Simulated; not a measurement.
# N3O6AuCs, r2SCAN: a self-consistent calculation at fixed positions

Program: an electronic-structure code (development build), plane waves with its own PAW datasets. The cell is a known structure type with other elements put in, then strained and with its atoms displaced. It was generated, and needn't be a real material.

## Input

Lengths are in Å, energies in eV and positions fractional. Keys for the starting density, mixing and convergence are left out.

```yaml
crystal:
  lattice:
    - [3.869635, 2.194824, 2.909247]
    - [-3.83501, 1.964525, 3.030338]
    - [-0.182133, -4.101572, 2.928711]
  atoms:
    - { symbol: "N", position: [0.037809, 0.089858, 0.460794] }
    - { symbol: "N", position: [0.503596, 0.041109, 0.084408] }
    - { symbol: "N", position: [0.091052, 0.484903, 0.055761] }
    - { symbol: O, position: [0.885565, 0.01441, 0.592528] }
    - { symbol: O, position: [0.611211, 0.864841, 0.006957] }
    - { symbol: O, position: [0.009589, 0.602947, 0.857164] }
    - { symbol: Au, position: [0.012326, 0.018956, 0.015836] }
    - { symbol: O, position: [0.244652, 0.087074, 0.561649] }
    - { symbol: O, position: [0.580422, 0.224067, 0.096523] }
    - { symbol: O, position: [0.076475, 0.582645, 0.254617] }
    - { symbol: Cs, position: [0.565099, 0.550695, 0.564109] }
kpoints:
  mp_grid: { grid: [4, 4, 4], shift: [0.0, 0.5, 0.5] }
magnetization:
  spin_polarized: false
scf:
  occupations: { method: fermi_dirac }
  lower_state_search: "off"
hamiltonian:
  pseudopotentials: { kind: paw }
  xc: r2scan
basis:
  ecutwfc: 500
```

## Result

- Free energy: -23399.6060 eV per cell, -2127.2369 eV per atom (its zero depends on the PAW datasets)
- Energy extrapolated to zero smearing: -23399.5638 eV per cell
- Valence electrons: 79
- k-points at the start of the run: 32
- Spin: not polarised

Electrons near each atom are the smooth valence density's integral over a sphere (radii in Å: N 1.02, O 0.95, Au 1.40, Cs 1.40). The spheres may overlap, only waves up to 11 Å⁻¹ are summed, and the values aren't ionic charges.

| Atom | Electrons |
|---|---|
| N 1 | 6.91 |
| N 2 | 7.23 |
| N 3 | 6.51 |
| O 4 | 6.37 |
| O 5 | 6.11 |
| O 6 | 6.07 |
| Au 7 | 17.82 |
| O 8 | 6.15 |
| O 9 | 6.57 |
| O 10 | 6.20 |
| Cs 11 | 6.74 |

Long-wave Fourier components of the smooth valence density, as its integral over the cell times exp(-iG·r), in electrons:

| h k l | d, Å | Re | Im |
|---|---|---|---|
| 1 0 0 | 5.301 | 19.5 | -0.73 |
| 0 1 0 | 5.250 | 18.9 | -2.33 |
| 0 0 1 | 5.031 | 17.2 | -3.30 |
| 1 -1 0 | 3.845 | 9.42 | 0.36 |
| 0 1 1 | 3.736 | 4.60 | 2.62 |
| 1 0 -1 | 3.726 | 8.29 | 2.04 |
| 1 1 0 | 3.625 | 4.14 | 4.16 |
| 1 0 1 | 3.577 | 3.72 | 4.41 |
| 0 1 -1 | 3.537 | 10.2 | 1.46 |
| 1 -1 -1 | 3.163 | -8.49 | -5.55 |
| 1 -1 1 | 2.957 | -7.33 | 8.79 |
| 1 1 1 | 2.955 | 0.85 | 10.9 |
| 1 1 -1 | 2.928 | -8.21 | 7.32 |
| 2 0 0 | 2.651 | 23.7 | -14.4 |

This state isn't known to be the ground state.
